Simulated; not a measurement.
# Ti2O4, HSE06: a self-consistent calculation at fixed positions

Program: an electronic-structure code (development build), plane waves with its own PAW datasets. The cell is strained, with displaced atoms. It was generated, and needn't be a real material.

## Input

Lengths are in Å, energies in eV and positions fractional. Keys for the starting density, mixing and convergence are left out.

```yaml
crystal:
  lattice:
    - [-2.03597311, 2.06414636, 4.94848323]
    - [1.84078424, -1.89157948, 4.80230902]
    - [1.99824107, 1.85384744, -4.87989198]
  atoms:
    - { symbol: Ti, position: [0.99380691, 0.99856194, 0.99395532] }
    - { symbol: Ti, position: [0.75136489, 0.2531346, 0.50021598] }
    - { symbol: O, position: [0.18183665, 0.17713425, 0.0004434] }
    - { symbol: O, position: [0.92808634, 0.42466214, 0.49923678] }
    - { symbol: O, position: [0.56838927, 0.07608524, 0.49915068] }
    - { symbol: O, position: [0.81992513, 0.82476794, 0.99982827] }
kpoints:
  mp_grid: { grid: [3, 3, 4], shift: [0, 0, 0] }
magnetization:
  spin_polarized: false
scf:
  occupations: { method: fermi_dirac, width: 0.0249 }
hamiltonian:
  pseudopotentials: { kind: paw }
  xc: hse06
basis:
  ecutwfc: 420
```

## Result

The hybrid ran on the mesh above. Its free energy and density were then corrected to a 5×5×7 mesh, by adding the change that a PBE run showed between the two meshes.

- Free energy: -7272.5631 eV per cell, -1212.0938 eV per atom (its zero depends on the PAW datasets)
- Valence electrons: 48
- k-points at the start of the run: 19
- Spin: not polarised

Electrons near each atom are the smooth valence density's integral over a sphere (radii in Å: Ti 1.40, O 0.95). The spheres may overlap, only waves up to 11 Å⁻¹ are summed, and the values aren't ionic charges.

| Atom | Electrons |
|---|---|
| Ti 1 | 12.36 |
| Ti 2 | 12.47 |
| O 3 | 5.85 |
| O 4 | 5.91 |
| O 5 | 5.85 |
| O 6 | 5.90 |

Long-wave Fourier components of the smooth valence density, as its integral over the cell times exp(-iG·r), in electrons:

| h k l | d, Å | Re | Im |
|---|---|---|---|
| 1 1 -1 | 4.870 | -0.15 | 0.42 |
| 1 0 0 | 3.677 | 12.4 | 12.7 |
| 1 0 -1 | 3.619 | 12.3 | -12.4 |
| 0 1 -1 | 3.590 | 12.6 | 12.3 |
| 0 1 0 | 3.522 | 12.2 | -12.4 |
| 0 0 1 | 2.715 | -0.01 | 0.26 |
| 2 1 -1 | 2.543 | -2.07 | 2.20 |
| 2 1 -2 | 2.528 | -1.43 | -1.57 |
| 2 0 -1 | 2.462 | 2.03 | 0.11 |
| 1 2 -2 | 2.458 | -1.96 | 1.77 |
| 2 2 -2 | 2.435 | 7.89 | -0.17 |
| 1 2 -1 | 2.431 | -1.41 | -1.50 |
| 1 1 -2 | 2.376 | 2.38 | -0.26 |
| 1 1 0 | 2.368 | 2.34 | 0.13 |

This state isn't known to be the ground state.
